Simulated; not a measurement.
# LiIrF6, RPBE with spin-orbit coupling: a self-consistent calculation at fixed positions

Program: an electronic-structure code (development build), plane waves with its own PAW datasets. The cell matches entry 1531409 of the Crystallography Open Database, at 1.027 times its volume per atom.

## Input

Lengths are in Å, energies in eV and positions fractional. Keys for the starting density, mixing and convergence are left out.

```yaml
crystal:
  lattice:
    - [2.553082, 4.422068, 0.0]
    - [-2.553082, 4.422068, 0.0]
    - [-2.553082, 1.474019, 4.582099]
  atoms:
    - { symbol: Li, position: [0.5, 0.0, 0.5] }
    - { symbol: Ir, position: [0.0, 0.0, 0.0] }
    - { symbol: F, position: [0.238, 0.1248, 0.7609] }
    - { symbol: F, position: [0.6372, 0.4771, 0.7609] }
    - { symbol: F, position: [0.8857, 0.8763, 0.7609] }
    - { symbol: F, position: [0.762, 0.8752, 0.2391] }
    - { symbol: F, position: [0.3628, 0.5229, 0.2391] }
    - { symbol: F, position: [0.1143, 0.1237, 0.2391] }
kpoints:
  mp_grid: { grid: [4, 5, 4], shift: [0.0, 0.0, 0.5] }
magnetization:
  noncollinear: true
  spin_orbit: true
scf:
  occupations: { method: gaussian, width: 0.2914 }
hamiltonian:
  pseudopotentials: { kind: paw_fr }
  xc: rpbe
basis:
  ecutwfc: 420
```

## Result

- Free energy: -17047.7652 eV per cell, -2130.9706 eV per atom (its zero depends on the PAW datasets)
- Energy extrapolated to zero smearing: -17047.6952 eV per cell
- Valence electrons: 62
- k-points at the start of the run: 40
- Spin: spinor wavefunctions, with every site's spin moment under 0.01 μB

Electrons near each atom are the smooth valence density's integral over a sphere (radii in Å: Li 1.40, Ir 1.40, F 0.96). The spheres may overlap, only waves up to 11 Å⁻¹ are summed, and the values aren't ionic charges.

| Atom | Electrons |
|---|---|
| Li 1 | 3.15 |
| Ir 2 | 16.82 |
| F 3 | 6.73 |
| F 4 | 6.73 |
| F 5 | 6.73 |
| F 6 | 6.73 |
| F 7 | 6.73 |
| F 8 | 6.73 |

Long-wave Fourier components of the smooth valence density, as its integral over the cell times exp(-iG·r), in electrons:

| h k l | d, Å | Re | Im |
|---|---|---|---|
| 0 0 1 | 4.582 | 13.2 | 0.00 |
| 1 0 0 | 4.210 | 12.3 | 0.00 |
| 1 1 0 | 4.210 | 12.3 | 0.00 |
| 0 1 1 | 4.210 | 12.3 | 0.00 |
| 0 1 0 | 3.719 | 18.4 | 0.00 |
| 1 0 -1 | 3.719 | 18.4 | 0.00 |
| 1 1 1 | 3.719 | 18.4 | 0.00 |
| 0 1 2 | 2.713 | 6.24 | 0.00 |
| 1 0 1 | 2.713 | 6.24 | 0.00 |
| 1 1 -1 | 2.713 | 6.24 | 0.00 |
| 1 2 1 | 2.553 | -3.90 | 0.00 |
| 1 -1 -1 | 2.553 | -3.90 | 0.00 |
| 2 1 0 | 2.553 | -3.90 | 0.00 |
| 0 1 -1 | 2.335 | 4.57 | 0.00 |

A later search on this cell and these settings reached a state 4.5 meV per atom lower, so the state above isn't the ground state.
